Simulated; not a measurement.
# Pb4O4H2I2, PBE: a self-consistent calculation at fixed positions

Program: an electronic-structure code (development build), plane waves with its own PAW datasets. The cell is strained, with displaced atoms. It was generated, and needn't be a real material.

## Input

Lengths are in Å, energies in eV and positions fractional. Keys for the starting density, mixing and convergence are left out.

```yaml
crystal:
  lattice:
    - [-0.005066, 4.19202, 0.005666]
    - [7.004477, -2.104486, 0.00445]
    - [3.440947, -0.016579, -9.145694]
  atoms:
    - { symbol: Pb, position: [0.66335, 0.298596, 0.457057] }
    - { symbol: Pb, position: [0.352904, 0.691114, 0.538593] }
    - { symbol: Pb, position: [0.646331, 0.318769, 0.870157] }
    - { symbol: Pb, position: [0.341752, 0.663011, 0.142843] }
    - { symbol: O, position: [0.755807, 0.498653, 0.610567] }
    - { symbol: O, position: [0.24474, 0.507835, 0.388663] }
    - { symbol: O, position: [0.747306, 0.481473, 0.168342] }
    - { symbol: O, position: [0.236509, 0.509661, 0.836959] }
    - { symbol: H, position: [0.695029, 0.384776, 0.115683] }
    - { symbol: H, position: [0.299604, 0.619726, 0.886298] }
    - { symbol: I, position: [0.49343, 0.991566, 0.771101] }
    - { symbol: I, position: [0.511444, 0.012823, 0.234738] }
kpoints:
  mp_grid: { grid: [5, 3, 2], shift: [0.5, 0.0, 0.0] }
magnetization:
  spin_polarized: false
scf:
  occupations: { method: fermi_dirac }
  lower_state_search: "off"
hamiltonian:
  pseudopotentials: { kind: paw }
  xc: pbe
basis:
  ecutwfc: 420
```

## Result

- Free energy: -64952.5836 eV per cell, -5412.7153 eV per atom (its zero depends on the PAW datasets)
- Energy extrapolated to zero smearing: -64952.5834 eV per cell
- Valence electrons: 116
- k-points at the start of the run: 16
- Spin: not polarised

Electrons near each atom are the smooth valence density's integral over a sphere (radii in Å: Pb 1.40, O 0.95, H 0.66, I 1.40). The spheres may overlap, only waves up to 11 Å⁻¹ are summed, and the values aren't ionic charges.

| Atom | Electrons |
|---|---|
| Pb 1 | 11.87 |
| Pb 2 | 11.92 |
| Pb 3 | 11.95 |
| Pb 4 | 11.97 |
| O 5 | 5.56 |
| O 6 | 5.60 |
| O 7 | 5.79 |
| O 8 | 5.72 |
| H 9 | 1.03 |
| H 10 | 0.89 |
| I 11 | 15.20 |
| I 12 | 15.19 |

Long-wave Fourier components of the smooth valence density, as its integral over the cell times exp(-iG·r), in electrons:

| h k l | d, Å | Re | Im |
|---|---|---|---|
| 0 0 1 | 9.149 | -6.12 | -1.19 |
| 0 1 0 | 6.556 | -13.2 | -1.34 |
| 0 1 1 | 6.523 | 12.5 | -0.08 |
| 0 1 -1 | 4.617 | -0.24 | -2.10 |
| 0 1 2 | 4.582 | -2.33 | 1.14 |
| 0 0 2 | 4.575 | -14.1 | 1.83 |
| 1 -1 0 | 3.994 | -47.2 | 1.06 |
| 1 0 0 | 3.991 | -46.2 | 0.53 |
| 1 -1 -1 | 3.817 | -3.65 | -1.55 |
| 1 0 1 | 3.807 | -3.23 | -0.11 |
| 1 0 -1 | 3.526 | 2.74 | -0.69 |
| 1 -1 1 | 3.522 | 6.81 | -0.70 |
| 0 2 1 | 3.501 | -2.32 | 0.50 |
| 0 2 0 | 3.278 | 18.8 | -2.33 |

This state isn't known to be the ground state.
